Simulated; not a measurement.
# Si2Os6B, PBE with spin-orbit coupling: a self-consistent calculation at fixed positions

Program: an electronic-structure code (development build), plane waves with its own PAW datasets. The cell is a known structure type with other elements put in, then strained and with its atoms displaced. It was generated, and needn't be a real material.

## Input

Lengths are in Å, energies in eV and positions fractional. Keys for the starting density, mixing and convergence are left out.

```yaml
crystal:
  lattice:
    - [3.270679, 5.630631, -0.039788]
    - [-3.245141, 5.615886, -0.050838]
    - [0.005423, -0.025677, 3.226509]
  atoms:
    - { symbol: Si, position: [0.335756, 0.332978, 0.502769] }
    - { symbol: Si, position: [0.654006, 0.6712, 0.514646] }
    - { symbol: Os, position: [0.589376, 0.426917, 0.997328] }
    - { symbol: Os, position: [0.397724, 0.99875, 0.014681] }
    - { symbol: Os, position: [0.000505, 0.599307, 0.995487] }
    - { symbol: Os, position: [0.241961, 0.748333, 0.508181] }
    - { symbol: Os, position: [0.756879, 0.998181, 0.497374] }
    - { symbol: Os, position: [0.005156, 0.237394, 0.534866] }
    - { symbol: B, position: [0.997458, 0.011534, 0.035695] }
kpoints:
  mp_grid: { grid: [3, 3, 6], shift: [0.5, 0.5, 0.5] }
magnetization:
  noncollinear: true
  spin_orbit: true
scf:
  occupations: { method: fermi_dirac }
hamiltonian:
  pseudopotentials: { kind: paw_fr }
  xc: pbe
basis:
  ecutwfc: 420
```

## Result

- Free energy: -69907.7958 eV per cell, -7767.5329 eV per atom (its zero depends on the PAW datasets)
- Energy extrapolated to zero smearing: -69907.6321 eV per cell
- Valence electrons: 107
- k-points at the start of the run: 27
- Spin: spinor wavefunctions, with every site's spin moment under 0.01 μB

Electrons near each atom are the smooth valence density's integral over a sphere (radii in Å: Si 1.40, Os 1.40, B 1.15). The spheres may overlap, only waves up to 11 Å⁻¹ are summed, and the values aren't ionic charges.

| Atom | Electrons |
|---|---|
| Si 1 | 4.16 |
| Si 2 | 4.28 |
| Os 3 | 15.04 |
| Os 4 | 15.02 |
| Os 5 | 14.97 |
| Os 6 | 15.22 |
| Os 7 | 15.08 |
| Os 8 | 15.17 |
| B 9 | 3.18 |

Long-wave Fourier components of the smooth valence density, as its integral over the cell times exp(-iG·r), in electrons:

| h k l | d, Å | Re | Im |
|---|---|---|---|
| 1 0 0 | 5.649 | 5.34 | -1.43 |
| 0 1 0 | 5.627 | 4.49 | 2.05 |
| 1 1 0 | 5.623 | 6.00 | -0.99 |
| 1 -1 0 | 3.258 | -14.7 | -0.44 |
| 2 1 0 | 3.256 | -17.3 | 2.52 |
| 1 2 0 | 3.243 | -19.9 | -0.55 |
| 0 0 1 | 3.226 | -0.82 | 1.81 |
| 2 0 0 | 2.825 | 6.62 | -0.26 |
| 1 1 -1 | 2.818 | -13.6 | -2.54 |
| 0 2 0 | 2.813 | 8.21 | -2.71 |
| 0 1 -1 | 2.812 | -14.2 | 2.32 |
| 2 2 0 | 2.811 | 4.88 | -1.05 |
| 1 0 -1 | 2.808 | -12.4 | -2.53 |
| 1 0 1 | 2.795 | -12.2 | 2.01 |

This state isn't known to be the ground state.
